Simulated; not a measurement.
# Ho4Ge8Co4, r2SCAN: a self-consistent calculation at fixed positions

Program: an electronic-structure code (development build), plane waves with its own PAW datasets. The cell is a known structure type with other elements put in, at an estimated volume. It was generated, and needn't be a real material.

## Input

Lengths are in Å, energies in eV and positions fractional. Keys for the starting density, mixing and convergence are left out.

```yaml
crystal:
  lattice:
    - [0.0, 0.0, 8.800346]
    - [4.234393, 0.0, 0.0]
    - [2.117196, 7.97394, -4.400173]
  atoms:
    - { symbol: Ho, position: [0.2543, 0.0, 0.0] }
    - { symbol: Ho, position: [0.7457, 0.0, 0.0] }
    - { symbol: Ge, position: [0.0866, 0.4134, 0.1732] }
    - { symbol: Ge, position: [0.9134, 0.5866, 0.8268] }
    - { symbol: Ge, position: [0.5768, 0.4232, 0.1536] }
    - { symbol: Ge, position: [0.4232, 0.5768, 0.8464] }
    - { symbol: Ho, position: [0.7176, 0.7824, 0.4352] }
    - { symbol: Ho, position: [0.2824, 0.2176, 0.5648] }
    - { symbol: Ge, position: [0.6371, 0.2059, 0.5882] }
    - { symbol: Ge, position: [0.0489, 0.7941, 0.4118] }
    - { symbol: Ge, position: [0.3629, 0.7941, 0.4118] }
    - { symbol: Ge, position: [0.9511, 0.2059, 0.5882] }
    - { symbol: Co, position: [0.3761, 0.3554, 0.2892] }
    - { symbol: Co, position: [0.0869, 0.6446, 0.7108] }
    - { symbol: Co, position: [0.6239, 0.6446, 0.7108] }
    - { symbol: Co, position: [0.9131, 0.3554, 0.2892] }
kpoints:
  mp_grid: { grid: [3, 5, 3], shift: [0.0, 0.5, 0.0] }
magnetization:
  spin_polarized: false
scf:
  occupations: { method: fermi_dirac }
hamiltonian:
  pseudopotentials: { kind: paw }
  xc: r2scan
basis:
  ecutwfc: 500
```

## Result

- Free energy: -100268.4403 eV per cell, -6266.7775 eV per atom (its zero depends on the PAW datasets)
- Energy extrapolated to zero smearing: -100267.5903 eV per cell
- Valence electrons: 264
- k-points at the start of the run: 23 (the crystal's symmetry wasn't imposed)
- Spin: not polarised

Electrons near each atom are the smooth valence density's integral over a sphere (radii in Å: Ho 1.40, Ge 1.40, Co 1.39). The spheres may overlap, only waves up to 11 Å⁻¹ are summed, and the values aren't ionic charges.

| Atom | Electrons |
|---|---|
| Ho 1 | 18.78 |
| Ho 2 | 18.78 |
| Ge 3 | 13.17 |
| Ge 4 | 13.17 |
| Ge 5 | 13.09 |
| Ge 6 | 13.09 |
| Ho 7 | 19.04 |
| Ho 8 | 19.04 |
| Ge 9 | 13.16 |
| Ge 10 | 13.16 |
| Ge 11 | 13.16 |
| Ge 12 | 13.16 |
| Co 13 | 16.95 |
| Co 14 | 16.95 |
| Co 15 | 16.95 |
| Co 16 | 16.95 |

Long-wave Fourier components of the smooth valence density, as its integral over the cell times exp(-iG·r), in electrons:

| h k l | d, Å | Re | Im |
|---|---|---|---|
| 0 0 1 | 7.974 | -30.3 | 0.00 |
| 1 0 0 | 7.705 | 2.81 | 0.00 |
| 1 0 -1 | 7.705 | 2.81 | 0.00 |
| 1 0 1 | 4.550 | -11.3 | 0.00 |
| 1 0 -2 | 4.550 | -11.3 | 0.00 |
| 2 0 -1 | 4.400 | -28.9 | 0.00 |
| 0 1 0 | 4.093 | -23.7 | 0.00 |
| 0 1 1 | 4.093 | -23.7 | 0.00 |
| 0 0 2 | 3.987 | 2.67 | 0.00 |
| 2 0 0 | 3.853 | -9.47 | 0.00 |
| 2 0 -2 | 3.853 | -9.47 | 0.00 |
| 1 1 0 | 3.816 | -14.5 | 0.00 |
| 1 -1 -1 | 3.816 | -14.5 | 0.00 |
| 1 1 -1 | 3.442 | 10.5 | 0.00 |

This state isn't known to be the ground state.
